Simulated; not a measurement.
# LaSb, revPBE: a self-consistent calculation at fixed positions

Program: an electronic-structure code (development build), plane waves with its own PAW datasets. The cell is a known structure type with other elements put in, at an estimated volume. It was generated, and needn't be a real material.

## Input

Lengths are in Å, energies in eV and positions fractional. Keys for the starting density, mixing and convergence are left out.

```yaml
crystal:
  lattice:
    - [0.0, 3.127016, 3.127016]
    - [3.127016, 0.0, 3.127016]
    - [3.127016, 3.127016, 0.0]
  atoms:
    - { symbol: La, position: [0.0, 0.0, 0.0] }
    - { symbol: Sb, position: [0.5, 0.5, 0.5] }
kpoints:
  mp_grid: { grid: [5, 5, 5], shift: [0.0, 0.0, 0.0] }
magnetization:
  spin_polarized: false
scf:
  occupations: { method: cold, width: 0.0537 }
  lower_state_search: "off"
hamiltonian:
  pseudopotentials: { kind: paw }
  xc: revpbe
basis:
  ecutwfc: 420
```

## Result

- Free energy: -12749.8815 eV per cell, -6374.9407 eV per atom (its zero depends on the PAW datasets)
- Energy extrapolated to zero smearing: -12749.8814 eV per cell
- Valence electrons: 26
- k-points at the start of the run: 10
- Spin: not polarised

Electrons near each atom are the smooth valence density's integral over a sphere (radii in Å: La 1.40, Sb 1.40). The spheres may overlap, only waves up to 11 Å⁻¹ are summed, and the values aren't ionic charges.

| Atom | Electrons |
|---|---|
| La 1 | 8.28 |
| Sb 2 | 13.36 |

Long-wave Fourier components of the smooth valence density, as its integral over the cell times exp(-iG·r), in electrons:

| h k l | d, Å | Re | Im |
|---|---|---|---|
| 0 0 1 | 3.611 | -5.03 | 0.00 |
| 0 1 0 | 3.611 | -5.03 | 0.00 |
| 1 0 0 | 3.611 | -5.03 | 0.00 |
| 1 1 1 | 3.611 | -5.03 | 0.00 |
| 0 1 1 | 3.127 | 13.5 | 0.00 |
| 1 0 1 | 3.127 | 13.5 | 0.00 |
| 1 1 0 | 3.127 | 13.5 | 0.00 |
| 0 1 -1 | 2.211 | 8.55 | 0.00 |
| 1 0 -1 | 2.211 | 8.55 | 0.00 |
| 1 1 2 | 2.211 | 8.55 | 0.00 |
| 1 2 1 | 2.211 | 8.55 | 0.00 |
| 1 -1 0 | 2.211 | 8.55 | 0.00 |
| 2 1 1 | 2.211 | 8.55 | 0.00 |
| 0 1 2 | 1.886 | -4.24 | 0.00 |

This state isn't known to be the ground state.
